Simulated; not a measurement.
# In2Be2Na3Zn4As3, a composed functional: a self-consistent calculation at fixed positions

Program: an electronic-structure code (development build), plane waves with its own PAW datasets. The cell is a stack of two films. It was generated, and needn't be a real material.

## Input

Lengths are in Å, energies in eV and positions fractional. Keys for the starting density, mixing and convergence are left out.

```yaml
crystal:
  lattice:
    - [9.670153, -0.029335, -0.210574]
    - [-0.355439, -4.10936, -0.017323]
    - [-0.167378, 0.050182, 7.941013]
  atoms:
    - { symbol: In, position: [0.951954, 0.65913, 0.324569] }
    - { symbol: In, position: [0.441835, 0.648851, 0.061746] }
    - { symbol: Be, position: [0.444087, 0.619945, 0.328636] }
    - { symbol: Be, position: [0.951258, 0.614686, 0.072265] }
    - { symbol: Na, position: [0.714925, 0.164346, 0.195911] }
    - { symbol: Na, position: [0.207793, 0.139395, 0.209819] }
    - { symbol: Na, position: [0.330658, 0.313893, 0.523398] }
    - { symbol: Zn, position: [0.088747, 0.221931, 0.796817] }
    - { symbol: Zn, position: [0.53459, 0.915363, 0.692628] }
    - { symbol: Zn, position: [0.709266, 0.511846, 0.889723] }
    - { symbol: Zn, position: [0.931497, 0.607486, 0.596121] }
    - { symbol: As, position: [0.485764, 0.387443, 0.854298] }
    - { symbol: As, position: [0.134126, 0.734126, 0.646219] }
    - { symbol: As, position: [0.825109, 0.070262, 0.752025] }
kpoints:
  mp_grid: { grid: [2, 5, 3], shift: [0.5, 0.5, 0.5] }
magnetization:
  spin_polarized: false
scf:
  occupations: { method: fermi_dirac, width: 0.1405 }
  lower_state_search: "off"
hamiltonian:
  pseudopotentials: { kind: paw }
  xc: { exchange: pbe, correlation: pbe }
basis:
  ecutwfc: 420
```

## Result

- Free energy: -43674.0998 eV per cell, -3119.5786 eV per atom (its zero depends on the PAW datasets)
- Energy extrapolated to zero smearing: -43673.9434 eV per cell
- Valence electrons: 150
- k-points at the start of the run: 15
- Spin: not polarised

Electrons near each atom are the smooth valence density's integral over a sphere (radii in Å: In 1.40, Be 1.31, Na 1.40, Zn 1.40, As 1.40). The spheres may overlap, only waves up to 11 Å⁻¹ are summed, and the values aren't ionic charges.

| Atom | Electrons |
|---|---|
| In 1 | 11.83 |
| In 2 | 12.07 |
| Be 3 | 1.67 |
| Be 4 | 1.75 |
| Na 5 | 8.25 |
| Na 6 | 8.25 |
| Na 7 | 8.42 |
| Zn 8 | 11.26 |
| Zn 9 | 11.15 |
| Zn 10 | 11.49 |
| Zn 11 | 12.07 |
| As 12 | 14.86 |
| As 13 | 14.47 |
| As 14 | 14.05 |

Long-wave Fourier components of the smooth valence density, as its integral over the cell times exp(-iG·r), in electrons:

| h k l | d, Å | Re | Im |
|---|---|---|---|
| 1 0 0 | 9.630 | 4.34 | 4.87 |
| 0 0 1 | 7.935 | 1.70 | 39.1 |
| 1 0 -1 | 6.260 | -19.2 | 11.2 |
| 1 0 1 | 5.997 | -32.6 | 9.92 |
| 2 0 0 | 4.815 | 15.4 | 2.76 |
| 2 0 -1 | 4.199 | -12.1 | -19.8 |
| 0 1 0 | 4.110 | -13.4 | -0.67 |
| 2 0 1 | 4.039 | 7.29 | 6.10 |
| 0 0 2 | 3.967 | -31.8 | -9.65 |
| 1 -1 0 | 3.900 | 5.51 | -7.44 |
| 1 0 -2 | 3.726 | -1.83 | -5.07 |
| 1 1 0 | 3.671 | 2.42 | 10.7 |
| 0 1 -1 | 3.668 | -8.02 | -13.8 |
| 0 1 1 | 3.631 | -3.52 | -13.2 |

This state isn't known to be the ground state.
